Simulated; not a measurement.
# SnSc3Ni6, a composed functional: a self-consistent calculation at fixed positions

Program: an electronic-structure code (development build), plane waves with its own PAW datasets. The system is an isolated atom, molecule or cluster in a periodic box.

## Input

Lengths are in Å, energies in eV and positions fractional. Keys for the starting density, mixing and convergence are left out.

```yaml
crystal:
  lattice:
    - [12.211353, 0.0, 0.0]
    - [0.0, 11.979487, 0.0]
    - [0.0, 0.0, 10.351944]
  atoms:
    - { symbol: Sn, position: [0.499368511, 0.498161237, 0.403964403] }
    - { symbol: Sc, position: [0.389017664, 0.551147251, 0.660244151] }
    - { symbol: Ni, position: [0.429725627, 0.697623248, 0.47180781] }
    - { symbol: Ni, position: [0.461020886, 0.357599093, 0.589030851] }
    - { symbol: Ni, position: [0.288021613, 0.489120181, 0.449828487] }
    - { symbol: Ni, position: [0.60043362, 0.563906379, 0.618444782] }
    - { symbol: Sc, position: [0.640823938, 0.706403666, 0.431852666] }
    - { symbol: Ni, position: [0.711978387, 0.506464511, 0.361155227] }
    - { symbol: Sc, position: [0.359602273, 0.293596334, 0.377467784] }
    - { symbol: Ni, position: [0.572304213, 0.301975354, 0.339755849] }
kpoints:
  mp_grid: { grid: [1, 1, 1], shift: [0.0, 0.0, 0.0] }
magnetization:
  spin_polarized: false
scf:
  occupations: { method: methfessel_paxton, width: 0.0262 }
  lower_state_search: "off"
hamiltonian:
  pseudopotentials: { kind: paw }
  xc: { exchange: b88, correlation: lda }
basis:
  ecutwfc: 420
```

## Result

- Free energy: -47851.6649 eV per cell, -4785.1665 eV per atom (its zero depends on the PAW datasets)
- Energy extrapolated to zero smearing: -47851.6634 eV per cell
- Valence electrons: 155
- k-points at the start of the run: 1
- Spin: not polarised

Electrons near each atom are the smooth valence density's integral over a sphere (radii in Å: Sn 1.40, Sc 1.40, Ni 1.38). The spheres may overlap, only waves up to 11 Å⁻¹ are summed, and the values aren't ionic charges.

| Atom | Electrons |
|---|---|
| Sn 1 | 12.45 |
| Sc 2 | 9.56 |
| Ni 3 | 17.33 |
| Ni 4 | 17.34 |
| Ni 5 | 17.35 |
| Ni 6 | 17.31 |
| Sc 7 | 9.46 |
| Ni 8 | 17.20 |
| Sc 9 | 9.47 |
| Ni 10 | 17.22 |

Long-wave Fourier components of the smooth valence density, as its integral over the cell times exp(-iG·r), in electrons:

| h k l | d, Å | Re | Im |
|---|---|---|---|
| 1 0 0 | 12.211 | -107 | -0.27 |
| 0 1 0 | 11.979 | -103 | -4.30 |
| 0 0 1 | 10.352 | -116 | -25.8 |
| 1 1 0 | 8.552 | 57.6 | 4.61 |
| 1 -1 0 | 8.552 | 72.9 | -6.34 |
| 1 0 1 | 7.896 | 90.4 | 16.3 |
| 1 0 -1 | 7.896 | 68.3 | -3.17 |
| 0 1 1 | 7.833 | 63.4 | 6.66 |
| 0 1 -1 | 7.833 | 90.0 | -13.8 |
| 1 1 1 | 6.593 | -39.6 | -2.37 |
| 1 1 -1 | 6.593 | -43.1 | -2.76 |
| 1 -1 1 | 6.593 | -73.6 | -2.90 |
| 1 -1 -1 | 6.593 | -36.7 | -9.12 |
| 2 0 0 | 6.106 | 21.8 | 0.83 |

This state isn't known to be the ground state.
